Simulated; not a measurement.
# Na2MgC2N6, r2SCAN: a self-consistent calculation at fixed positions

Program: an electronic-structure code (development build), plane waves with its own PAW datasets. The cell is a known structure type with other elements put in, at an estimated volume. It was generated, and needn't be a real material.

## Input

Lengths are in Å, energies in eV and positions fractional. Keys for the starting density, mixing and convergence are left out.

```yaml
crystal:
  lattice:
    - [5.074265, 0.0, 0.0]
    - [-2.537133, 4.394445, 0.0]
    - [-2.537133, 1.464812, 5.615031]
  atoms:
    - { symbol: Na, position: [0.196, 0.804, 0.588] }
    - { symbol: Na, position: [0.804, 0.196, 0.412] }
    - { symbol: Mg, position: [0.0, 0.0, 0.0] }
    - { symbol: C, position: [0.41, 0.59, 0.23] }
    - { symbol: C, position: [0.59, 0.41, 0.77] }
    - { symbol: "N", position: [0.703, 0.682, 0.23] }
    - { symbol: "N", position: [0.318, 0.791, 0.23] }
    - { symbol: "N", position: [0.209, 0.297, 0.23] }
    - { symbol: "N", position: [0.297, 0.318, 0.77] }
    - { symbol: "N", position: [0.682, 0.209, 0.77] }
    - { symbol: "N", position: [0.791, 0.703, 0.77] }
kpoints:
  mp_grid: { grid: [4, 4, 3], shift: [0.5, 0.5, 0.0] }
magnetization:
  spin_polarized: false
scf:
  occupations: { method: fermi_dirac }
  lower_state_search: "off"
hamiltonian:
  pseudopotentials: { kind: paw }
  xc: r2scan
basis:
  ecutwfc: 500
```

## Result

- Free energy: -7711.3295 eV per cell, -701.0300 eV per atom (its zero depends on the PAW datasets)
- Energy extrapolated to zero smearing: -7711.2112 eV per cell
- Valence electrons: 66
- k-points at the start of the run: 24
- Spin: not polarised

Electrons near each atom are the smooth valence density's integral over a sphere (radii in Å: Na 1.40, Mg 1.40, C 1.06, N 1.02). The spheres may overlap, only waves up to 11 Å⁻¹ are summed, and the values aren't ionic charges.

| Atom | Electrons |
|---|---|
| Na 1 | 8.34 |
| Na 2 | 8.34 |
| Mg 3 | 9.65 |
| C 4 | 5.56 |
| C 5 | 5.56 |
| N 6 | 5.05 |
| N 7 | 5.05 |
| N 8 | 5.05 |
| N 9 | 5.05 |
| N 10 | 5.05 |
| N 11 | 5.05 |

Long-wave Fourier components of the smooth valence density, as its integral over the cell times exp(-iG·r), in electrons:

| h k l | d, Å | Re | Im |
|---|---|---|---|
| 0 0 1 | 5.615 | -0.65 | 0.00 |
| 0 1 0 | 4.252 | 4.67 | 0.00 |
| 1 -1 -1 | 4.252 | 4.68 | 0.00 |
| 1 0 0 | 4.252 | 4.68 | 0.00 |
| 0 1 1 | 3.896 | 5.66 | 0.00 |
| 1 0 -1 | 3.896 | 5.66 | 0.00 |
| 1 -1 0 | 3.896 | 5.67 | 0.00 |
| 0 1 -1 | 3.041 | 0.60 | 0.00 |
| 1 -1 -2 | 3.041 | 0.60 | 0.00 |
| 1 0 1 | 3.041 | 0.60 | 0.00 |
| 0 0 2 | 2.808 | -9.60 | 0.00 |
| 0 1 2 | 2.674 | 26.8 | 0.00 |
| 1 0 -2 | 2.674 | 26.8 | 0.00 |
| 1 -1 1 | 2.674 | 26.8 | 0.00 |

This state isn't known to be the ground state.
